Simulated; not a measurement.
# Li3GdBi2, PBE +U: a self-consistent calculation at fixed positions

Program: an electronic-structure code (development build), plane waves with its own PAW datasets. The cell is strained, with displaced atoms. It was generated, and needn't be a real material.

## Input

Lengths are in Å, energies in eV and positions fractional. Keys for the starting density, mixing and convergence are left out.

```yaml
crystal:
  lattice:
    - [4.496643, 0.041161, 0.069635]
    - [-2.212675, 3.979438, 0.020028]
    - [0.11048, 0.100478, 7.267908]
  atoms:
    - { symbol: Li, position: [0.312218, 0.645583, 0.64681] }
    - { symbol: Li, position: [0.602683, 0.330359, 0.348546] }
    - { symbol: Li, position: [0.021121, 0.028801, 0.508078] }
    - { symbol: Gd, position: [0.992451, 0.021002, 0.029082] }
    - { symbol: Bi, position: [0.315354, 0.608923, 0.21191] }
    - { symbol: Bi, position: [0.646849, 0.286968, 0.785606] }
kpoints:
  mp_grid: { grid: [5, 5, 3], shift: [0.0, 0.0, 0.0] }
magnetization:
  spin_polarized: true
scf:
  occupations: { method: fermi_dirac, width: 0.0376 }
hamiltonian:
  pseudopotentials: { kind: paw }
  xc: pbe
  hubbard:
    projectors: all-electron-ortho-atomic
    sites: [{ species: Gd, l: f, u_eff: 5.28 }]
basis:
  ecutwfc: 420
```

## Result

- Free energy: -34741.9401 eV per cell, -5790.3233 eV per atom (its zero depends on the PAW datasets)
- Energy extrapolated to zero smearing: -34741.9397 eV per cell
- Valence electrons: 57
- k-points at the start of the run: 38
- Spin: collinear
- Total spin moment of the cell: about 7.0 μB

Electrons near each atom are the smooth valence density's integral over a sphere (radii in Å: Li 1.40, Gd 1.40, Bi 1.40). The spheres may overlap, only waves up to 11 Å⁻¹ are summed, and the values aren't ionic charges. The spin moments are the program's own, from other spheres that don't overlap.

| Atom | Electrons | Spin moment, μB |
|---|---|---|
| Li 1 | 2.71 | -0.01 |
| Li 2 | 2.86 | -0.01 |
| Li 3 | 2.53 | 0.00 |
| Gd 4 | 15.82 | 7.01 |
| Bi 5 | 13.18 | -0.02 |
| Bi 6 | 13.06 | -0.03 |

Eigenvalues of the Hubbard occupation matrices (spin up; spin down):

- Gd 4 4f: 1.00 1.00 1.00 1.00 1.00 1.00 1.00; 0.00 0.00 0.00 0.01 0.01 0.01 0.01

Long-wave Fourier components of the smooth valence density, as its integral over the cell times exp(-iG·r), in electrons:

| h k l | d, Å | Re | Im |
|---|---|---|---|
| 0 0 1 | 7.263 | 16.0 | -2.74 |
| 0 1 0 | 3.998 | 2.01 | -5.80 |
| 1 0 0 | 3.948 | 1.96 | -1.60 |
| 1 -1 0 | 3.889 | 3.92 | 4.03 |
| 0 0 2 | 3.632 | -5.19 | -4.80 |
| 0 1 1 | 3.544 | 20.3 | 1.03 |
| 1 0 1 | 3.528 | -4.08 | -2.35 |
| 0 1 -1 | 3.463 | -2.82 | -4.37 |
| 1 -1 1 | 3.447 | 20.9 | -3.26 |
| 1 0 -1 | 3.412 | 21.2 | 3.93 |
| 1 -1 -1 | 3.410 | -4.56 | 8.32 |
| 1 0 2 | 2.728 | 9.70 | -3.84 |
| 0 1 2 | 2.725 | 24.7 | -0.63 |
| 1 -1 2 | 2.672 | 25.1 | -3.23 |

This state isn't known to be the ground state.
